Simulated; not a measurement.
# K4CdPb2, a composed functional: a self-consistent calculation at fixed positions

Program: an electronic-structure code (development build), plane waves with its own PAW datasets. The cell is a known structure type with other elements put in, then strained and with its atoms displaced. It was generated, and needn't be a real material.

## Input

Lengths are in Å, energies in eV and positions fractional. Keys for the starting density, mixing and convergence are left out.

```yaml
crystal:
  lattice:
    - [2.892566, 5.132873, -0.018525]
    - [-2.739253, 5.044358, 0.064158]
    - [-0.182211, -3.350631, 9.546798]
  atoms:
    - { symbol: K, position: [0.447982, 0.342345, 0.154056] }
    - { symbol: K, position: [0.590508, 0.58715, 0.820723] }
    - { symbol: Cd, position: [0.987792, 0.054314, 0.996871] }
    - { symbol: Pb, position: [0.094281, 0.033864, 0.259587] }
    - { symbol: Pb, position: [0.882406, 0.935246, 0.731735] }
    - { symbol: K, position: [0.182767, 0.175507, 0.61995] }
    - { symbol: K, position: [0.796049, 0.752766, 0.398729] }
kpoints:
  mp_grid: { grid: [4, 4, 2], shift: [0.5, 0.5, 0.0] }
magnetization:
  spin_polarized: false
scf:
  occupations: { method: fermi_dirac, width: 0.1311 }
  lower_state_search: "off"
hamiltonian:
  pseudopotentials: { kind: paw }
  xc: { exchange: { rpbe: 0.47, pbe: 0.53 }, correlation: lyp }
basis:
  ecutwfc: 420
```

## Result

- Free energy: -38215.1827 eV per cell, -5459.3118 eV per atom (its zero depends on the PAW datasets)
- Energy extrapolated to zero smearing: -38215.0411 eV per cell
- Valence electrons: 84
- k-points at the start of the run: 16
- Spin: not polarised

Electrons near each atom are the smooth valence density's integral over a sphere (radii in Å: K 1.40, Cd 1.40, Pb 1.40). The spheres may overlap, only waves up to 11 Å⁻¹ are summed, and the values aren't ionic charges.

| Atom | Electrons |
|---|---|
| K 1 | 7.87 |
| K 2 | 7.88 |
| Cd 3 | 18.97 |
| Pb 4 | 12.20 |
| Pb 5 | 12.24 |
| K 6 | 7.87 |
| K 7 | 7.87 |

Long-wave Fourier components of the smooth valence density, as its integral over the cell times exp(-iG·r), in electrons:

| h k l | d, Å | Re | Im |
|---|---|---|---|
| 0 0 1 | 9.559 | 12.4 | 1.72 |
| 1 1 -1 | 5.000 | 28.1 | -1.27 |
| 1 0 0 | 4.900 | 26.6 | 4.39 |
| 0 1 0 | 4.816 | 30.1 | -5.08 |
| 1 1 0 | 4.808 | 22.1 | -5.12 |
| 0 0 2 | 4.779 | -8.76 | -1.87 |
| 1 0 -1 | 4.744 | 15.8 | 0.23 |
| 0 1 -1 | 4.564 | 13.0 | -8.14 |
| 1 1 -2 | 4.130 | -6.23 | -3.64 |
| 0 1 1 | 4.079 | 1.37 | -8.60 |
| 1 0 1 | 4.057 | -3.71 | 0.64 |
| 1 1 1 | 3.824 | 22.3 | -2.07 |
| 1 0 -2 | 3.804 | 20.2 | -0.30 |
| 0 1 -2 | 3.656 | 18.5 | -1.77 |

This state isn't known to be the ground state.
